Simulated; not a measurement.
# H6F2Be2, PBE: a self-consistent calculation at fixed positions

Program: an electronic-structure code (development build), plane waves with its own PAW datasets. The cell is a known structure type with other elements put in, at an estimated volume. It was generated, and needn't be a real material.

## Input

Lengths are in Å, energies in eV and positions fractional. Keys for the starting density, mixing and convergence are left out.

```yaml
crystal:
  lattice:
    - [4.141903, 0.0, 0.0]
    - [0.0, 4.823701, 0.0]
    - [-1.966862, 0.0, 6.064184]
  atoms:
    - { symbol: H, position: [0.907, 0.25, 0.6392] }
    - { symbol: H, position: [0.093, 0.75, 0.3608] }
    - { symbol: F, position: [0.1822, 0.75, 0.769] }
    - { symbol: F, position: [0.8178, 0.25, 0.231] }
    - { symbol: H, position: [0.6969, 0.4513, 0.8276] }
    - { symbol: H, position: [0.3031, 0.9513, 0.1724] }
    - { symbol: H, position: [0.3031, 0.5487, 0.1724] }
    - { symbol: H, position: [0.6969, 0.0487, 0.8276] }
    - { symbol: Be, position: [0.761, 0.25, 0.7614] }
    - { symbol: Be, position: [0.239, 0.75, 0.2386] }
kpoints:
  mp_grid: { grid: [5, 4, 3], shift: [0.0, 0.0, 0.0] }
magnetization:
  spin_polarized: false
scf:
  occupations: { method: fermi_dirac }
  lower_state_search: "off"
hamiltonian:
  pseudopotentials: { kind: paw }
  xc: pbe
basis:
  ecutwfc: 420
```

## Result

- Free energy: -1879.0145 eV per cell, -187.9014 eV per atom (its zero depends on the PAW datasets)
- Energy extrapolated to zero smearing: -1878.8384 eV per cell
- Valence electrons: 24
- k-points at the start of the run: 24
- Spin: not polarised

Electrons near each atom are the smooth valence density's integral over a sphere (radii in Å: H 0.66, F 0.96, Be 1.31). The spheres may overlap, only waves up to 11 Å⁻¹ are summed, and the values aren't ionic charges.

| Atom | Electrons |
|---|---|
| H 1 | 0.71 |
| H 2 | 0.71 |
| F 3 | 6.39 |
| F 4 | 6.39 |
| H 5 | 0.70 |
| H 6 | 0.70 |
| H 7 | 0.70 |
| H 8 | 0.70 |
| Be 9 | 2.89 |
| Be 10 | 2.89 |

Long-wave Fourier components of the smooth valence density, as its integral over the cell times exp(-iG·r), in electrons:

| h k l | d, Å | Re | Im |
|---|---|---|---|
| 0 0 1 | 6.064 | 2.32 | 0.00 |
| 1 0 0 | 3.940 | 5.48 | 0.00 |
| 1 0 -1 | 3.899 | -6.65 | 0.00 |
| 0 1 1 | 3.775 | -8.18 | 0.00 |
| 0 1 -1 | 3.775 | 8.18 | 0.00 |
| 1 1 0 | 3.051 | 12.7 | 0.00 |
| 1 -1 0 | 3.051 | -12.7 | 0.00 |
| 1 1 -1 | 3.032 | 4.88 | 0.00 |
| 1 -1 -1 | 3.032 | -4.88 | 0.00 |
| 0 0 2 | 3.032 | -13.6 | 0.00 |
| 1 0 1 | 2.918 | 4.79 | 0.00 |
| 1 0 -2 | 2.868 | -4.86 | 0.00 |
| 0 1 2 | 2.567 | -2.70 | 0.00 |
| 0 1 -2 | 2.567 | 2.70 | 0.00 |

This state isn't known to be the ground state.
